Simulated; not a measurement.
# Cu7Be8, r2SCAN: a self-consistent calculation at fixed positions

Program: an electronic-structure code (development build), plane waves with its own PAW datasets. The system is an isolated atom, molecule or cluster in a periodic box.

## Input

Lengths are in Å, energies in eV and positions fractional. Keys for the starting density, mixing and convergence are left out.

```yaml
crystal:
  lattice:
    - [13.254474, 0.0, 0.0]
    - [0.0, 13.296154, 0.0]
    - [0.0, 0.0, 13.089037]
  atoms:
    - { symbol: Cu, position: [0.376438155, 0.649245949, 0.469693702] }
    - { symbol: Cu, position: [0.575977254, 0.59194862, 0.660804373] }
    - { symbol: Cu, position: [0.364473393, 0.410409721, 0.615786492] }
    - { symbol: Be, position: [0.413093968, 0.576180371, 0.623909077] }
    - { symbol: Cu, position: [0.500244678, 0.499494518, 0.500169884] }
    - { symbol: Be, position: [0.545067387, 0.666088075, 0.50605826] }
    - { symbol: Cu, position: [0.633112683, 0.587123281, 0.383186411] }
    - { symbol: Be, position: [0.334961924, 0.484861694, 0.464380372] }
    - { symbol: Cu, position: [0.424820999, 0.40735037, 0.339195627] }
    - { symbol: Be, position: [0.470232387, 0.569685479, 0.349302374] }
    - { symbol: Be, position: [0.533720734, 0.428762313, 0.653826606] }
    - { symbol: Cu, position: [0.624912925, 0.349492023, 0.528764752] }
    - { symbol: Be, position: [0.665038076, 0.515539402, 0.533815093] }
    - { symbol: Be, position: [0.458113129, 0.333911925, 0.491978447] }
    - { symbol: Be, position: [0.59283936, 0.41972827, 0.377363878] }
kpoints:
  mp_grid: { grid: [1, 1, 1], shift: [0.0, 0.0, 0.0] }
magnetization:
  spin_polarized: false
scf:
  occupations: { method: gaussian, width: 0.059 }
  lower_state_search: "off"
hamiltonian:
  pseudopotentials: { kind: paw }
  xc: r2scan
total_charge: -1
basis:
  ecutwfc: 500
```

## Result

- Free energy: -47145.4809 eV per cell, -3143.0321 eV per atom (its zero depends on the PAW datasets)
- Energy extrapolated to zero smearing: -47145.4365 eV per cell
- Valence electrons: 150
- k-points at the start of the run: 1
- Spin: not polarised

Electrons near each atom are the smooth valence density's integral over a sphere (radii in Å: Cu 1.40, Be 1.31). The spheres may overlap, only waves up to 11 Å⁻¹ are summed, and the values aren't ionic charges.

| Atom | Electrons |
|---|---|
| Cu 1 | 18.48 |
| Cu 2 | 18.50 |
| Cu 3 | 18.47 |
| Be 4 | 1.75 |
| Cu 5 | 19.18 |
| Be 6 | 1.70 |
| Cu 7 | 18.52 |
| Be 8 | 1.75 |
| Cu 9 | 18.48 |
| Be 10 | 1.80 |
| Be 11 | 1.72 |
| Cu 12 | 18.49 |
| Be 13 | 1.77 |
| Be 14 | 1.71 |
| Be 15 | 1.73 |

Long-wave Fourier components of the smooth valence density, as its integral over the cell times exp(-iG·r), in electrons:

| h k l | d, Å | Re | Im |
|---|---|---|---|
| 0 1 0 | 13.296 | -117 | -0.52 |
| 1 0 0 | 13.255 | -116 | 0.19 |
| 0 0 1 | 13.089 | -116 | -0.26 |
| 1 1 0 | 9.387 | 88.7 | 0.05 |
| 1 -1 0 | 9.387 | 94.1 | -0.34 |
| 0 1 1 | 9.328 | 89.9 | 0.70 |
| 0 1 -1 | 9.328 | 87.6 | 0.22 |
| 1 0 1 | 9.313 | 88.5 | 0.23 |
| 1 0 -1 | 9.313 | 89.7 | -0.46 |
| 1 1 1 | 7.628 | -72.0 | -0.64 |
| 1 1 -1 | 7.628 | -75.5 | 0.40 |
| 1 -1 1 | 7.628 | -68.2 | 0.18 |
| 1 -1 -1 | 7.628 | -61.5 | 0.28 |
| 0 2 0 | 6.648 | 42.3 | 0.38 |

This state isn't known to be the ground state.
